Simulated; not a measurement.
# Cr2O2Cl2, a composed functional: a self-consistent calculation at fixed positions

Program: an electronic-structure code (development build), plane waves with its own PAW datasets. The cell is a known structure type with other elements put in, then strained and with its atoms displaced. It was generated, and needn't be a real material.

## Input

Lengths are in Å, energies in eV and positions fractional. Keys for the starting density, mixing and convergence are left out.

```yaml
crystal:
  lattice:
    - [3.735287, -0.040071, 0.065971]
    - [-0.033525, 3.108135, -0.112554]
    - [0.142768, -0.291136, 8.240008]
  atoms:
    - { symbol: Cr, position: [0.286425, 0.216188, 0.100604], spin: 3.0 }
    - { symbol: Cr, position: [0.686103, 0.78822, 0.913402], spin: 3.0 }
    - { symbol: O, position: [0.253053, 0.744356, 0.003412], spin: 0.0 }
    - { symbol: O, position: [0.770065, 0.272089, 0.012331], spin: 0.0 }
    - { symbol: Cl, position: [0.262381, 0.69082, 0.317124], spin: 0.0 }
    - { symbol: Cl, position: [0.747778, 0.334569, 0.691335], spin: 0.0 }
kpoints:
  mp_grid: { grid: [3, 4, 1], shift: [0, 0, 0] }
magnetization:
  spin_polarized: true
scf:
  occupations: { method: fermi_dirac, width: 0.0131 }
hamiltonian:
  pseudopotentials: { kind: paw }
  xc: { preset: r2scan0, exx: 0.081 }
basis:
  ecutwfc: 500
```

## Result

The hybrid ran on the mesh above. Its free energy and density were then corrected to a 5×6×3 mesh, by adding the change that an r2SCAN run showed between the two meshes.

- Free energy: -10070.8503 eV per cell, -1678.4751 eV per atom (its zero depends on the PAW datasets)
- Valence electrons: 54
- k-points at the start of the run: 7
- Spin: collinear
- Total spin moment of the cell: about 0.0 μB

Electrons near each atom are the smooth valence density's integral over a sphere (radii in Å: Cr 1.40, O 0.95, Cl 1.28). The spheres may overlap, only waves up to 11 Å⁻¹ are summed, and the values aren't ionic charges. The spin moments are the program's own, from other spheres that don't overlap.

| Atom | Electrons | Spin moment, μB |
|---|---|---|
| Cr 1 | 15.04 | -1.93 |
| Cr 2 | 15.04 | 2.00 |
| O 3 | 6.11 | 0.00 |
| O 4 | 6.00 | 0.02 |
| Cl 5 | 6.31 | -0.02 |
| Cl 6 | 6.29 | 0.02 |

Long-wave Fourier components of the smooth valence density, as its integral over the cell times exp(-iG·r), in electrons:

| h k l | d, Å | Re | Im |
|---|---|---|---|
| 0 0 1 | 8.220 | 28.2 | -1.40 |
| 0 0 2 | 4.110 | 11.7 | -1.40 |
| 1 0 0 | 3.733 | -6.41 | -0.58 |
| 1 0 1 | 3.443 | -22.5 | -0.33 |
| 1 0 -1 | 3.357 | 13.1 | 0.64 |
| 0 1 0 | 3.102 | 0.17 | 0.24 |
| 0 1 -1 | 2.973 | 8.27 | 0.65 |
| 0 1 1 | 2.836 | -0.89 | -0.23 |
| 1 0 2 | 2.811 | -12.3 | -0.51 |
| 0 0 3 | 2.740 | 10.8 | -1.26 |
| 1 0 -2 | 2.718 | 9.03 | 2.19 |
| 0 1 -2 | 2.565 | 21.4 | 1.09 |
| 1 -1 0 | 2.409 | 1.82 | 1.34 |
| 0 1 2 | 2.396 | -15.2 | 1.67 |

This state isn't known to be the ground state. A hybrid can settle in a wrong state on a partly filled d or f shell, so these values are doubtful.
